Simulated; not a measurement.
# HNdS2, PBE: a self-consistent calculation at fixed positions

Program: an electronic-structure code (development build), plane waves with its own PAW datasets. The cell is a known structure type with other elements put in, then strained and with its atoms displaced. It was generated, and needn't be a real material.

## Input

Lengths are in Å, energies in eV and positions fractional. Keys for the starting density, mixing and convergence are left out.

```yaml
crystal:
  lattice:
    - [3.75367, -0.011129, 0.001952]
    - [-1.886473, 3.251781, -0.0013]
    - [-1.876624, 1.086981, 6.586987]
  atoms:
    - { symbol: H, position: [0.970233, 0.995467, 0.982421] }
    - { symbol: Nd, position: [0.508688, 0.496502, 0.495943] }
    - { symbol: S, position: [0.256698, 0.792649, 0.716834] }
    - { symbol: S, position: [0.779663, 0.23367, 0.288687] }
kpoints:
  mp_grid: { grid: [6, 6, 3], shift: [0.0, 0.5, 0.5] }
magnetization:
  spin_polarized: false
scf:
  occupations: { method: fermi_dirac }
  lower_state_search: "off"
hamiltonian:
  pseudopotentials: { kind: paw }
  xc: pbe
basis:
  ecutwfc: 420
```

## Result

- Free energy: -9151.0002 eV per cell, -2287.7500 eV per atom (its zero depends on the PAW datasets)
- Energy extrapolated to zero smearing: -9150.7326 eV per cell
- Valence electrons: 27
- k-points at the start of the run: 54
- Spin: not polarised

Electrons near each atom are the smooth valence density's integral over a sphere (radii in Å: H 0.66, Nd 1.40, S 1.32). The spheres may overlap, only waves up to 11 Å⁻¹ are summed, and the values aren't ionic charges.

| Atom | Electrons |
|---|---|
| H 1 | 0.42 |
| Nd 2 | 11.85 |
| S 3 | 5.37 |
| S 4 | 5.44 |

Long-wave Fourier components of the smooth valence density, as its integral over the cell times exp(-iG·r), in electrons:

| h k l | d, Å | Re | Im |
|---|---|---|---|
| 0 0 1 | 6.588 | -13.0 | -0.16 |
| 0 0 2 | 3.294 | 2.59 | 0.71 |
| 1 -1 -1 | 3.214 | -6.57 | 0.75 |
| 0 1 0 | 3.203 | -5.28 | -0.26 |
| 1 0 0 | 3.199 | -5.95 | 0.45 |
| 1 -1 0 | 3.095 | 1.97 | -0.26 |
| 0 1 1 | 3.084 | 1.81 | 0.98 |
| 1 0 -1 | 3.079 | 1.87 | 0.04 |
| 1 -1 -2 | 2.719 | 10.5 | -0.74 |
| 0 1 -1 | 2.713 | 10.1 | -0.32 |
| 1 0 1 | 2.711 | 10.3 | -0.56 |
| 1 -1 1 | 2.515 | -2.75 | 0.31 |
| 0 1 2 | 2.508 | -3.47 | -0.39 |
| 1 0 -2 | 2.505 | -3.04 | 0.38 |

This state isn't known to be the ground state.
